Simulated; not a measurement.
# Pb2Cs4Zr2N8, a composed functional: a self-consistent calculation at fixed positions

Program: an electronic-structure code (development build), plane waves with its own PAW datasets. The cell is a known structure type with other elements put in, then strained and with its atoms displaced. It was generated, and needn't be a real material.

## Input

Lengths are in Å, energies in eV and positions fractional. Keys for the starting density, mixing and convergence are left out.

```yaml
crystal:
  lattice:
    - [-0.058479, 8.115614, 0.015472]
    - [7.782461, -4.112706, -0.10467]
    - [2.309269, -0.027894, -6.417302]
  atoms:
    - { symbol: Pb, position: [0.618791, 0.004658, 0.748474] }
    - { symbol: Pb, position: [0.37045, 0.990484, 0.258369] }
    - { symbol: Cs, position: [0.635404, 0.499756, 0.758918] }
    - { symbol: Cs, position: [0.131675, 0.508465, 0.719896] }
    - { symbol: Cs, position: [0.373272, 0.508775, 0.223486] }
    - { symbol: Cs, position: [0.872161, 0.498015, 0.271669] }
    - { symbol: Zr, position: [0.1117, 0.996308, 0.758433] }
    - { symbol: Zr, position: [0.87195, 0.993201, 0.265007] }
    - { symbol: "N", position: [0.194701, 0.189096, 0.998675] }
    - { symbol: "N", position: [0.005743, 0.79963, 0.508072] }
    - { symbol: "N", position: [0.78834, 0.790165, 0.010522] }
    - { symbol: "N", position: [0.999517, 0.208438, 0.504663] }
    - { symbol: "N", position: [0.466329, 0.219497, 0.529102] }
    - { symbol: "N", position: [0.24132, 0.788777, 0.976633] }
    - { symbol: "N", position: [0.534444, 0.787218, 0.457848] }
    - { symbol: "N", position: [0.780039, 0.229843, 0.03182] }
kpoints:
  mp_grid: { grid: [3, 3, 3], shift: [0.0, 0.5, 0.0] }
magnetization:
  spin_polarized: false
scf:
  occupations: { method: cold, width: 0.0159 }
  lower_state_search: "off"
hamiltonian:
  pseudopotentials: { kind: paw }
  xc: { exchange: r2scan, correlation: pbe }
basis:
  ecutwfc: 500
```

## Result

- Free energy: -58031.6216 eV per cell, -3626.9763 eV per atom (its zero depends on the PAW datasets)
- Energy extrapolated to zero smearing: -58031.6214 eV per cell
- Valence electrons: 128
- k-points at the start of the run: 14
- Spin: not polarised

Electrons near each atom are the smooth valence density's integral over a sphere (radii in Å: Pb 1.40, Cs 1.40, Zr 1.40, N 1.02). The spheres may overlap, only waves up to 11 Å⁻¹ are summed, and the values aren't ionic charges.

| Atom | Electrons |
|---|---|
| Pb 1 | 11.67 |
| Pb 2 | 11.67 |
| Cs 3 | 6.71 |
| Cs 4 | 6.71 |
| Cs 5 | 6.71 |
| Cs 6 | 6.72 |
| Zr 7 | 9.41 |
| Zr 8 | 9.41 |
| N 9 | 4.42 |
| N 10 | 4.45 |
| N 11 | 4.42 |
| N 12 | 4.42 |
| N 13 | 4.37 |
| N 14 | 4.39 |
| N 15 | 4.42 |
| N 16 | 4.37 |

Long-wave Fourier components of the smooth valence density, as its integral over the cell times exp(-iG·r), in electrons:

| h k l | d, Å | Re | Im |
|---|---|---|---|
| 0 1 0 | 7.262 | 25.4 | 1.72 |
| 1 -1 0 | 7.121 | -0.83 | -0.14 |
| 1 0 0 | 7.048 | 1.78 | 0.26 |
| 0 0 1 | 6.388 | -1.75 | -0.47 |
| 0 1 1 | 5.937 | 1.44 | 0.28 |
| 1 -1 -1 | 5.231 | 0.05 | -0.34 |
| 1 0 1 | 5.183 | 0.30 | 0.10 |
| 1 -1 1 | 4.389 | 0.91 | -0.20 |
| 1 0 -1 | 4.383 | 2.34 | -1.18 |
| 1 -2 0 | 4.180 | -2.58 | -0.50 |
| 1 1 0 | 4.136 | -1.06 | -1.77 |
| 0 1 -1 | 4.132 | -1.95 | 0.21 |
| 1 -2 -1 | 4.119 | 0.51 | -0.32 |
| 1 1 1 | 4.067 | -1.23 | -1.82 |

This state isn't known to be the ground state.
